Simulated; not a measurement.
# S4Si4Zr4, r2SCAN: a self-consistent calculation at fixed positions

Program: an electronic-structure code (development build), plane waves with its own PAW datasets. The cell is a slab in vacuum. It was generated, and needn't be a real material.

## Input

Lengths are in Å, energies in eV and positions fractional. Keys for the starting density, mixing and convergence are left out.

```yaml
crystal:
  lattice:
    - [3.40986, 0.0, 0.0]
    - [-0.071469, 3.693074, 0.0]
    - [0.0, 0.0, 23.910452]
  atoms:
    - { symbol: S, position: [0.984362, 0.511703, 0.262788] }
    - { symbol: S, position: [0.975587, 0.612648, 0.607235] }
    - { symbol: S, position: [0.491645, 0.04978, 0.174529] }
    - { symbol: S, position: [0.430686, 0.044645, 0.528176] }
    - { symbol: Si, position: [0.986256, 0.011636, 0.049897] }
    - { symbol: Si, position: [0.892641, 0.065696, 0.395849] }
    - { symbol: Si, position: [0.470636, 0.540258, 0.040869] }
    - { symbol: Si, position: [0.467221, 0.520816, 0.393079] }
    - { symbol: Zr, position: [0.943176, 0.466552, 0.141073] }
    - { symbol: Zr, position: [0.913468, 0.586521, 0.489339] }
    - { symbol: Zr, position: [0.459383, 0.001493, 0.301887] }
    - { symbol: Zr, position: [0.426596, 0.089992, 0.650426] }
kpoints:
  mp_grid: { grid: [5, 5, 1], shift: [0.0, 0.0, 0.0] }
magnetization:
  spin_polarized: false
scf:
  occupations: { method: fermi_dirac }
  lower_state_search: "off"
hamiltonian:
  pseudopotentials: { kind: paw }
  xc: r2scan
basis:
  ecutwfc: 500
```

## Result

- Free energy: -22969.6333 eV per cell, -1914.1361 eV per atom (its zero depends on the PAW datasets)
- Energy extrapolated to zero smearing: -22969.5168 eV per cell
- Valence electrons: 88
- k-points at the start of the run: 13
- Spin: not polarised

Electrons near each atom are the smooth valence density's integral over a sphere (radii in Å: S 1.32, Si 1.40, Zr 1.40). The spheres may overlap, only waves up to 11 Å⁻¹ are summed, and the values aren't ionic charges.

| Atom | Electrons |
|---|---|
| S 1 | 5.48 |
| S 2 | 5.46 |
| S 3 | 5.60 |
| S 4 | 5.49 |
| Si 5 | 3.35 |
| Si 6 | 3.66 |
| Si 7 | 3.33 |
| Si 8 | 3.66 |
| Zr 9 | 10.15 |
| Zr 10 | 10.02 |
| Zr 11 | 10.01 |
| Zr 12 | 9.86 |

Long-wave Fourier components of the smooth valence density, as its integral over the cell times exp(-iG·r), in electrons:

| h k l | d, Å | Re | Im |
|---|---|---|---|
| 0 0 1 | 23.910 | -21.9 | -25.1 |
| 0 0 2 | 11.955 | 2.12 | -21.5 |
| 0 0 3 | 7.970 | -0.10 | 4.43 |
| 0 0 4 | 5.978 | -5.33 | -1.93 |
| 0 0 5 | 4.782 | -11.1 | -5.04 |
| 0 0 6 | 3.985 | 17.2 | 14.9 |
| 0 1 0 | 3.693 | 0.49 | -1.36 |
| 0 1 1 | 3.650 | -3.62 | 0.25 |
| 0 1 -1 | 3.650 | -3.40 | -6.47 |
| 0 1 2 | 3.529 | -12.0 | 7.64 |
| 0 1 -2 | 3.529 | -4.03 | 2.71 |
| 0 0 7 | 3.416 | -0.59 | -5.04 |
| 1 0 0 | 3.409 | -0.29 | 1.05 |
| 1 0 1 | 3.375 | 5.90 | -2.04 |

This state isn't known to be the ground state.
